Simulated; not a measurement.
# NbIr3La2Fe2As2O2, PBEsol +U: a self-consistent calculation at fixed positions

Program: an electronic-structure code (development build), plane waves with its own PAW datasets. The cell is a stack of two films. It was generated, and needn't be a real material.

## Input

Lengths are in Å, energies in eV and positions fractional. Keys for the starting density, mixing and convergence are left out.

```yaml
crystal:
  lattice:
    - [4.041756, 0.018937, -0.019262]
    - [0.018937, 4.005342, -0.037642]
    - [-0.064498, -0.126043, 13.265507]
  atoms:
    - { symbol: Nb, position: [0.572873, 0.301338, 0.081988] }
    - { symbol: Ir, position: [0.129393, 0.738269, 0.048833] }
    - { symbol: Ir, position: [0.665047, 0.797584, 0.215508] }
    - { symbol: Ir, position: [0.146887, 0.273365, 0.210507] }
    - { symbol: La, position: [0.794548, 0.580852, 0.806063] }
    - { symbol: La, position: [0.285327, 0.040564, 0.61731] }
    - { symbol: Fe, position: [0.30856, 0.568968, 0.371673] }
    - { symbol: Fe, position: [0.786418, 0.110601, 0.359726] }
    - { symbol: As, position: [0.828536, 0.546631, 0.456546] }
    - { symbol: As, position: [0.386812, 0.067674, 0.93778] }
    - { symbol: O, position: [0.283805, 0.57223, 0.712651] }
    - { symbol: O, position: [0.83184, 0.067215, 0.711897] }
kpoints:
  mp_grid: { grid: [5, 5, 2], shift: [0.0, 0.5, 0.5] }
magnetization:
  spin_polarized: false
scf:
  occupations: { method: fermi_dirac }
  lower_state_search: "off"
hamiltonian:
  pseudopotentials: { kind: paw }
  xc: pbesol
  hubbard:
    projectors: all-electron-ortho-atomic
    sites: [{ species: Ir, l: d, u_eff: 3.81 }]
basis:
  ecutwfc: 420
```

## Result

- Free energy: -71856.5962 eV per cell, -5988.0497 eV per atom (its zero depends on the PAW datasets)
- Energy extrapolated to zero smearing: -71856.3960 eV per cell
- Valence electrons: 160
- k-points at the start of the run: 25
- Spin: not polarised

Electrons near each atom are the smooth valence density's integral over a sphere (radii in Å: Nb 1.40, Ir 1.40, La 1.40, Fe 1.40, As 1.40, O 0.95). The spheres may overlap, only waves up to 11 Å⁻¹ are summed, and the values aren't ionic charges.

| Atom | Electrons |
|---|---|
| Nb 1 | 11.74 |
| Ir 2 | 16.17 |
| Ir 3 | 16.07 |
| Ir 4 | 16.11 |
| La 5 | 8.31 |
| La 6 | 8.30 |
| Fe 7 | 15.75 |
| Fe 8 | 15.96 |
| As 9 | 14.46 |
| As 10 | 14.62 |
| O 11 | 5.69 |
| O 12 | 5.70 |

Eigenvalues of the Hubbard occupation matrices (for one spin):

- Ir 2 5d: 0.72 0.80 0.83 0.85 0.90
- Ir 3 5d: 0.72 0.77 0.81 0.84 0.91
- Ir 4 5d: 0.73 0.77 0.79 0.82 0.91

Long-wave Fourier components of the smooth valence density, as its integral over the cell times exp(-iG·r), in electrons:

| h k l | d, Å | Re | Im |
|---|---|---|---|
| 0 0 1 | 13.263 | 5.98 | -36.9 |
| 0 0 2 | 6.632 | -6.99 | 5.98 |
| 0 0 3 | 4.421 | 14.9 | -18.8 |
| 1 0 0 | 4.042 | -1.42 | -1.97 |
| 0 1 0 | 4.005 | -3.56 | 0.95 |
| 1 0 -1 | 3.876 | -14.9 | -14.2 |
| 1 0 1 | 3.856 | -3.39 | -17.2 |
| 0 1 -1 | 3.854 | 15.7 | -6.69 |
| 0 1 1 | 3.814 | 11.3 | 6.73 |
| 1 0 -2 | 3.466 | 8.27 | -5.36 |
| 0 1 -2 | 3.457 | -3.76 | 10.1 |
| 1 0 2 | 3.437 | -12.5 | -10.9 |
| 0 1 2 | 3.400 | -2.20 | -1.74 |
| 0 0 4 | 3.316 | -3.15 | 17.7 |

This state isn't known to be the ground state.
